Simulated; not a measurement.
# CaIn, HSE06: a self-consistent calculation at fixed positions

Program: an electronic-structure code (development build), plane waves with its own PAW datasets. The cell is a known structure type with other elements put in, at an estimated volume. It was generated, and needn't be a real material.

## Input

Lengths are in Å, energies in eV and positions fractional. Keys for the starting density, mixing and convergence are left out.

```yaml
crystal:
  lattice:
    - [0.0, 3.032149, 3.032149]
    - [3.032149, 0.0, 3.032149]
    - [3.032149, 3.032149, 0.0]
  atoms:
    - { symbol: Ca, position: [0.0, 0.0, 0.0] }
    - { symbol: In, position: [0.5, 0.5, 0.5] }
kpoints:
  mp_grid: { grid: [3, 3, 3], shift: [0, 0, 0] }
magnetization:
  spin_polarized: false
scf:
  occupations: { method: methfessel_paxton, width: 0.1934 }
hamiltonian:
  pseudopotentials: { kind: paw }
  xc: hse06
basis:
  ecutwfc: 420
```

## Result

The hybrid ran on the mesh above. Its free energy and density were then corrected to a 5×5×5 mesh, by adding the change that a PBE run showed between the two meshes.

- Free energy: -7419.2577 eV per cell, -3709.6289 eV per atom (its zero depends on the PAW datasets)
- Valence electrons: 23
- k-points at the start of the run: 4
- Spin: not polarised

Electrons near each atom are the smooth valence density's integral over a sphere (radii in Å: Ca 1.40, In 1.40). The spheres may overlap, only waves up to 11 Å⁻¹ are summed, and the values aren't ionic charges.

| Atom | Electrons |
|---|---|
| Ca 1 | 8.50 |
| In 2 | 11.53 |

Long-wave Fourier components of the smooth valence density, as its integral over the cell times exp(-iG·r), in electrons:

| h k l | d, Å | Re | Im |
|---|---|---|---|
| 0 0 1 | 3.501 | -2.27 | 0.00 |
| 0 1 0 | 3.501 | -2.27 | 0.00 |
| 1 0 0 | 3.501 | -2.27 | 0.00 |
| 1 1 1 | 3.501 | -2.27 | 0.00 |
| 0 1 1 | 3.032 | 13.1 | 0.00 |
| 1 0 1 | 3.032 | 13.1 | 0.00 |
| 1 1 0 | 3.032 | 13.1 | 0.00 |
| 0 1 -1 | 2.144 | 9.22 | 0.00 |
| 1 0 -1 | 2.144 | 9.22 | 0.00 |
| 1 1 2 | 2.144 | 9.22 | 0.00 |
| 1 2 1 | 2.144 | 9.22 | 0.00 |
| 1 -1 0 | 2.144 | 9.22 | 0.00 |
| 2 1 1 | 2.144 | 9.22 | 0.00 |
| 0 1 2 | 1.829 | -0.99 | 0.00 |

This state isn't known to be the ground state.
